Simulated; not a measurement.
# Bi2YIO4, a composed functional: a self-consistent calculation at fixed positions

Program: an electronic-structure code (development build), plane waves with its own PAW datasets. The cell is strained, with displaced atoms. It was generated, and needn't be a real material.

## Input

Lengths are in Å, energies in eV and positions fractional. Keys for the starting density, mixing and convergence are left out.

```yaml
crystal:
  lattice:
    - [3.805401, -0.028527, 0.017628]
    - [-0.028527, 3.831998, 0.018993]
    - [0.043201, 0.046546, 9.262947]
  atoms:
    - { symbol: Bi, position: [0.543738, 0.531809, 0.731391] }
    - { symbol: Bi, position: [0.49238, 0.459883, 0.280646] }
    - { symbol: "Y", position: [0.030644, 0.00069, 0.989998] }
    - { symbol: I, position: [0.042643, 0.008527, 0.509315] }
    - { symbol: O, position: [0.53532, 0.003424, 0.851389] }
    - { symbol: O, position: [0.079729, 0.477932, 0.863418] }
    - { symbol: O, position: [0.530001, 0.00197, 0.152534] }
    - { symbol: O, position: [0.042957, 0.467417, 0.142832] }
kpoints:
  mp_grid: { grid: [5, 5, 2], shift: [0.0, 0.5, 0.5] }
magnetization:
  spin_polarized: false
scf:
  occupations: { method: fermi_dirac }
  lower_state_search: "off"
hamiltonian:
  pseudopotentials: { kind: paw }
  xc:
    exchange: { pbe: { weight: 1.0, kappa: 1.09, mu: 0.1282 } }
    correlation: pbesol
basis:
  ecutwfc: 420
```

## Result

- Free energy: -37996.7616 eV per cell, -4749.5952 eV per atom (its zero depends on the PAW datasets)
- Energy extrapolated to zero smearing: -37996.7616 eV per cell
- Valence electrons: 82
- k-points at the start of the run: 25
- Spin: not polarised

Electrons near each atom are the smooth valence density's integral over a sphere (radii in Å: Bi 1.40, Y 1.40, I 1.40, O 0.95). The spheres may overlap, only waves up to 11 Å⁻¹ are summed, and the values aren't ionic charges.

| Atom | Electrons |
|---|---|
| Bi 1 | 12.83 |
| Bi 2 | 12.80 |
| Y 3 | 9.07 |
| I 4 | 15.17 |
| O 5 | 5.73 |
| O 6 | 5.72 |
| O 7 | 5.66 |
| O 8 | 5.66 |

Long-wave Fourier components of the smooth valence density, as the integral over the cell of the density times exp(-iG·r), in electrons:

| h k l | d, Å | Re | Im |
|---|---|---|---|
| 0 0 1 | 9.262 | 4.13 | 1.43 |
| 0 0 2 | 4.631 | -5.32 | 1.06 |
| 0 1 0 | 3.832 | 0.08 | -3.08 |
| 1 0 0 | 3.805 | -1.31 | -4.03 |
| 0 1 1 | 3.553 | -6.99 | 0.51 |
| 1 0 1 | 3.531 | -3.87 | 1.30 |
| 0 1 -1 | 3.528 | 1.38 | -1.22 |
| 1 0 -1 | 3.508 | 0.07 | -0.53 |
| 0 0 3 | 3.087 | -14.4 | 2.80 |
| 0 1 2 | 2.967 | 29.0 | -1.56 |
| 1 0 2 | 2.954 | 31.5 | -7.41 |
| 0 1 -2 | 2.938 | 27.2 | 1.69 |
| 1 0 -2 | 2.926 | 28.7 | -3.29 |
| 1 -1 0 | 2.720 | 12.1 | 1.23 |

This state isn't known to be the ground state.
